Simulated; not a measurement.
# Ba2Ti2O6, r2SCAN: a self-consistent calculation at fixed positions

Program: an electronic-structure code (development build), plane waves with its own PAW datasets. The cell matches entry 9015616 of the Crystallography Open Database, at 0.988 times its volume per atom.

## Input

Lengths are in Å, energies in eV and positions fractional. Keys for the starting density, mixing and convergence are left out.

```yaml
crystal:
  lattice:
    - [3.98710502, 0.0, 0.0]
    - [0.01092508, 3.9870851, 0.0]
    - [0.02185015, 0.0217904, 7.97415029]
  atoms:
    - { symbol: Ba, position: [0.0, 0.0, 0.0] }
    - { symbol: Ba, position: [0.0, 0.0, 0.5] }
    - { symbol: Ti, position: [0.4847, 0.4847, 0.24235] }
    - { symbol: Ti, position: [0.4847, 0.4847, 0.74235] }
    - { symbol: O, position: [0.5088, 0.5088, 0.00915] }
    - { symbol: O, position: [0.5088, 0.5088, 0.50915] }
    - { symbol: O, position: [0.0183, 0.5088, 0.2544] }
    - { symbol: O, position: [0.0183, 0.5088, 0.7544] }
    - { symbol: O, position: [0.5088, 0.0183, 0.2544] }
    - { symbol: O, position: [0.5088, 0.0183, 0.7544] }
kpoints:
  mp_grid: { grid: [5, 5, 3], shift: [0.5, 0.5, 0.5] }
magnetization:
  spin_polarized: true
scf:
  occupations: { method: fermi_dirac }
hamiltonian:
  pseudopotentials: { kind: paw }
  xc: r2scan
basis:
  ecutwfc: 500
```

## Result

- Free energy: -20367.6283 eV per cell, -2036.7628 eV per atom (its zero depends on the PAW datasets)
- Energy extrapolated to zero smearing: -20367.6283 eV per cell
- Valence electrons: 80
- k-points at the start of the run: 24
- Spin: collinear, with every site's spin moment under 0.01 μB

Electrons near each atom are the smooth valence density's integral over a sphere (radii in Å: Ba 1.40, Ti 1.40, O 0.95). The spheres may overlap, only waves up to 11 Å⁻¹ are summed, and the values aren't ionic charges.

| Atom | Electrons |
|---|---|
| Ba 1 | 7.44 |
| Ba 2 | 7.44 |
| Ti 3 | 11.98 |
| Ti 4 | 11.98 |
| O 5 | 5.77 |
| O 6 | 5.77 |
| O 7 | 5.77 |
| O 8 | 5.77 |
| O 9 | 5.77 |
| O 10 | 5.77 |

Long-wave Fourier components of the smooth valence density, as its integral over the cell times exp(-iG·r), in electrons:

| h k l | d, Å | Re | Im |
|---|---|---|---|
| 0 0 2 | 3.987 | -17.0 | -1.74 |
| 0 1 0 | 3.987 | -17.0 | -1.74 |
| 1 0 0 | 3.987 | -17.0 | -1.74 |
| 0 1 2 | 2.823 | 10.9 | 4.70 |
| 1 0 2 | 2.823 | 10.9 | 4.70 |
| 1 1 0 | 2.823 | 10.9 | 4.70 |
| 0 1 -2 | 2.815 | 10.9 | 0.00 |
| 1 0 -2 | 2.815 | 10.9 | 0.00 |
| 1 -1 0 | 2.815 | 10.9 | 0.00 |
| 1 1 2 | 2.308 | 14.1 | -8.25 |
| 1 1 -2 | 2.300 | 14.1 | -2.76 |
| 1 -1 2 | 2.300 | 14.1 | -2.76 |
| 1 -1 -2 | 2.300 | 14.1 | 2.76 |
| 0 0 4 | 1.994 | 29.2 | -0.98 |

This state isn't known to be the ground state.
